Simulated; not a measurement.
# N6Li2Co, PBE +U: a self-consistent calculation at fixed positions

Program: an electronic-structure code (development build), plane waves with its own PAW datasets. The cell is a known structure type with other elements put in, at an estimated volume. It was generated, and needn't be a real material.

## Input

Lengths are in Å, energies in eV and positions fractional. Keys for the starting density, mixing and convergence are left out.

```yaml
crystal:
  lattice:
    - [4.69571517, 0.0, 0.0]
    - [-2.34785708, 4.06661187, 0.0]
    - [0.0, 0.0, 4.39398194]
  atoms:
    - { symbol: "N", position: [0.333, 0.0, 0.24] }
    - { symbol: "N", position: [0.0, 0.333, 0.24] }
    - { symbol: "N", position: [0.667, 0.667, 0.24] }
    - { symbol: "N", position: [0.0, 0.667, 0.76] }
    - { symbol: "N", position: [0.667, 0.0, 0.76] }
    - { symbol: "N", position: [0.333, 0.333, 0.76] }
    - { symbol: Li, position: [0.3333, 0.6667, 0.5] }
    - { symbol: Li, position: [0.6667, 0.3333, 0.5] }
    - { symbol: Co, position: [0.0, 0.0, 0.0] }
kpoints:
  mp_grid: { grid: [5, 5, 4], shift: [0.0, 0.0, 0.0] }
magnetization:
  spin_polarized: false
scf:
  occupations: { method: methfessel_paxton, width: 0.0198 }
hamiltonian:
  pseudopotentials: { kind: paw }
  xc: pbe
  hubbard:
    projectors: all-electron-ortho-atomic
    sites: [{ species: Co, l: d, u: 2.76, j: 0.94 }]
basis:
  ecutwfc: 420
```

## Result

- Free energy: -7820.1084 eV per cell, -868.9009 eV per atom (its zero depends on the PAW datasets)
- Energy extrapolated to zero smearing: -7820.1083 eV per cell
- Valence electrons: 53
- k-points at the start of the run: 33
- Spin: not polarised

Electrons near each atom are the smooth valence density's integral over a sphere (radii in Å: N 1.02, Li 1.40, Co 1.39). The spheres may overlap, only waves up to 11 Å⁻¹ are summed, and the values aren't ionic charges.

| Atom | Electrons |
|---|---|
| N 1 | 4.39 |
| N 2 | 4.39 |
| N 3 | 4.39 |
| N 4 | 4.39 |
| N 5 | 4.39 |
| N 6 | 4.39 |
| Li 7 | 4.56 |
| Li 8 | 4.56 |
| Co 9 | 18.27 |

Eigenvalues of the Hubbard occupation matrices (for one spin):

- Co 9 3d: 0.59 0.59 0.83 0.83 0.84

Long-wave Fourier components of the smooth valence density, as its integral over the cell times exp(-iG·r), in electrons:

| h k l | d, Å | Re | Im |
|---|---|---|---|
| 0 0 1 | 4.394 | 11.3 | 0.00 |
| 0 1 0 | 4.067 | 11.8 | 0.00 |
| 1 0 0 | 4.067 | 11.8 | 0.00 |
| 1 -1 0 | 4.067 | 11.8 | 0.00 |
| 0 1 1 | 2.985 | 14.4 | 0.00 |
| 0 1 -1 | 2.985 | 14.4 | 0.00 |
| 1 0 1 | 2.985 | 14.4 | 0.00 |
| 1 0 -1 | 2.985 | 14.4 | 0.00 |
| 1 -1 1 | 2.985 | 14.4 | 0.00 |
| 1 -1 -1 | 2.985 | 14.4 | 0.00 |
| 1 1 0 | 2.348 | 6.68 | 0.00 |
| 2 -1 0 | 2.348 | 6.68 | 0.00 |
| 1 -2 0 | 2.348 | 6.68 | 0.00 |
| 0 0 2 | 2.197 | -0.09 | 0.00 |

This state isn't known to be the ground state.
